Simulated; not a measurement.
# O6W2, PBE: a self-consistent calculation at fixed positions

Program: an electronic-structure code (development build), plane waves with its own PAW datasets. The cell matches entry 1521534 of the Crystallography Open Database, at 1.000 times its volume per atom.

## Input

Lengths are in Å, energies in eV and positions fractional. Keys for the starting density, mixing and convergence are left out.

```yaml
crystal:
  lattice:
    - [5.558, 0.0, 0.0]
    - [0.0, 5.558, 0.0]
    - [0.0, 0.0, 3.745]
  atoms:
    - { symbol: O, position: [0.25, 0.25, 0.478] }
    - { symbol: O, position: [0.75, 0.75, 0.522] }
    - { symbol: W, position: [0.25, 0.25, 0.9271] }
    - { symbol: W, position: [0.75, 0.75, 0.0729] }
    - { symbol: O, position: [0.0, 0.0, 0.0] }
    - { symbol: O, position: [0.5, 0.0, 0.0] }
    - { symbol: O, position: [0.5, 0.5, 0.0] }
    - { symbol: O, position: [0.0, 0.5, 0.0] }
kpoints:
  mp_grid: { grid: [3, 3, 5], shift: [0.0, 0.0, 0.5] }
magnetization:
  spin_polarized: false
scf:
  occupations: { method: fermi_dirac }
  lower_state_search: "off"
hamiltonian:
  pseudopotentials: { kind: paw }
  xc: pbe
basis:
  ecutwfc: 420
```

## Result

- Free energy: -24175.5944 eV per cell, -3021.9493 eV per atom (its zero depends on the PAW datasets)
- Energy extrapolated to zero smearing: -24175.5860 eV per cell
- Valence electrons: 64
- k-points at the start of the run: 9
- Spin: not polarised

Electrons near each atom are the smooth valence density's integral over a sphere (radii in Å: O 0.95, W 1.40). The spheres may overlap, only waves up to 11 Å⁻¹ are summed, and the values aren't ionic charges.

| Atom | Electrons |
|---|---|
| O 1 | 5.93 |
| O 2 | 5.93 |
| W 3 | 13.45 |
| W 4 | 13.45 |
| O 5 | 5.70 |
| O 6 | 5.70 |
| O 7 | 5.70 |
| O 8 | 5.70 |

Long-wave Fourier components of the smooth valence density, as its integral over the cell times exp(-iG·r), in electrons:

| h k l | d, Å | Re | Im |
|---|---|---|---|
| 1 1 0 | 3.930 | -28.0 | 0.00 |
| 1 -1 0 | 3.930 | 28.0 | 0.00 |
| 0 0 1 | 3.745 | 25.7 | 0.00 |
| 0 1 1 | 3.106 | 5.31 | 0.00 |
| 0 1 -1 | 3.106 | -5.31 | 0.00 |
| 1 0 1 | 3.106 | 5.31 | 0.00 |
| 1 0 -1 | 3.106 | -5.31 | 0.00 |
| 0 2 0 | 2.779 | -4.47 | 0.00 |
| 2 0 0 | 2.779 | -4.47 | 0.00 |
| 1 1 1 | 2.711 | -3.00 | 0.00 |
| 1 1 -1 | 2.711 | -3.00 | 0.00 |
| 1 -1 1 | 2.711 | 3.00 | 0.00 |
| 1 -1 -1 | 2.711 | 3.00 | 0.00 |
| 0 2 1 | 2.232 | 12.1 | 0.00 |

This state isn't known to be the ground state.
